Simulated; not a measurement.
# Ba2HNiO6, r2SCAN: a self-consistent calculation at fixed positions

Program: an electronic-structure code (development build), plane waves with its own PAW datasets. The cell is a known structure type with other elements put in, at an estimated volume. It was generated, and needn't be a real material.

## Input

Lengths are in Å, energies in eV and positions fractional. Keys for the starting density, mixing and convergence are left out.

```yaml
crystal:
  lattice:
    - [0.0, 3.948732, 3.948732]
    - [3.948732, 0.0, 3.948732]
    - [3.948732, 3.948732, 0.0]
  atoms:
    - { symbol: Ba, position: [0.25, 0.25, 0.25] }
    - { symbol: Ba, position: [0.75, 0.75, 0.75] }
    - { symbol: H, position: [0.0, 0.0, 0.0] }
    - { symbol: Ni, position: [0.5, 0.5, 0.5] }
    - { symbol: O, position: [0.753, 0.247, 0.247] }
    - { symbol: O, position: [0.247, 0.753, 0.247] }
    - { symbol: O, position: [0.247, 0.753, 0.753] }
    - { symbol: O, position: [0.753, 0.247, 0.753] }
    - { symbol: O, position: [0.247, 0.247, 0.753] }
    - { symbol: O, position: [0.753, 0.753, 0.247] }
kpoints:
  mp_grid: { grid: [4, 4, 4], shift: [0.0, 0.0, 0.0] }
magnetization:
  spin_polarized: false
scf:
  occupations: { method: fermi_dirac }
  lower_state_search: "off"
hamiltonian:
  pseudopotentials: { kind: paw }
  xc: r2scan
basis:
  ecutwfc: 500
```

## Result

- Free energy: -21195.9274 eV per cell, -2119.5927 eV per atom (its zero depends on the PAW datasets)
- Energy extrapolated to zero smearing: -21195.7064 eV per cell
- Valence electrons: 75
- k-points at the start of the run: 8
- Spin: not polarised

Electrons near each atom are the smooth valence density's integral over a sphere (radii in Å: Ba 1.40, H 0.66, Ni 1.38, O 0.95). The spheres may overlap, only waves up to 11 Å⁻¹ are summed, and the values aren't ionic charges.

| Atom | Electrons |
|---|---|
| Ba 1 | 7.42 |
| Ba 2 | 7.42 |
| H 3 | 0.29 |
| Ni 4 | 18.00 |
| O 5 | 5.47 |
| O 6 | 5.47 |
| O 7 | 5.47 |
| O 8 | 5.47 |
| O 9 | 5.47 |
| O 10 | 5.47 |

Long-wave Fourier components of the smooth valence density, as its integral over the cell times exp(-iG·r), in electrons:

| h k l | d, Å | Re | Im |
|---|---|---|---|
| 0 0 1 | 4.560 | -14.2 | 0.00 |
| 0 1 0 | 4.560 | -14.2 | 0.00 |
| 1 0 0 | 4.560 | -14.2 | 0.00 |
| 1 1 1 | 4.560 | -14.2 | 0.00 |
| 0 1 1 | 3.949 | 15.2 | 0.00 |
| 1 0 1 | 3.949 | 15.2 | 0.00 |
| 1 1 0 | 3.949 | 15.2 | 0.00 |
| 0 1 -1 | 2.792 | 10.8 | 0.00 |
| 1 0 -1 | 2.792 | 10.8 | 0.00 |
| 1 1 2 | 2.792 | 10.8 | 0.00 |
| 1 2 1 | 2.792 | 10.8 | 0.00 |
| 1 -1 0 | 2.792 | 10.8 | 0.00 |
| 2 1 1 | 2.792 | 10.8 | 0.00 |
| 0 1 2 | 2.381 | -11.7 | 0.00 |

This state isn't known to be the ground state.
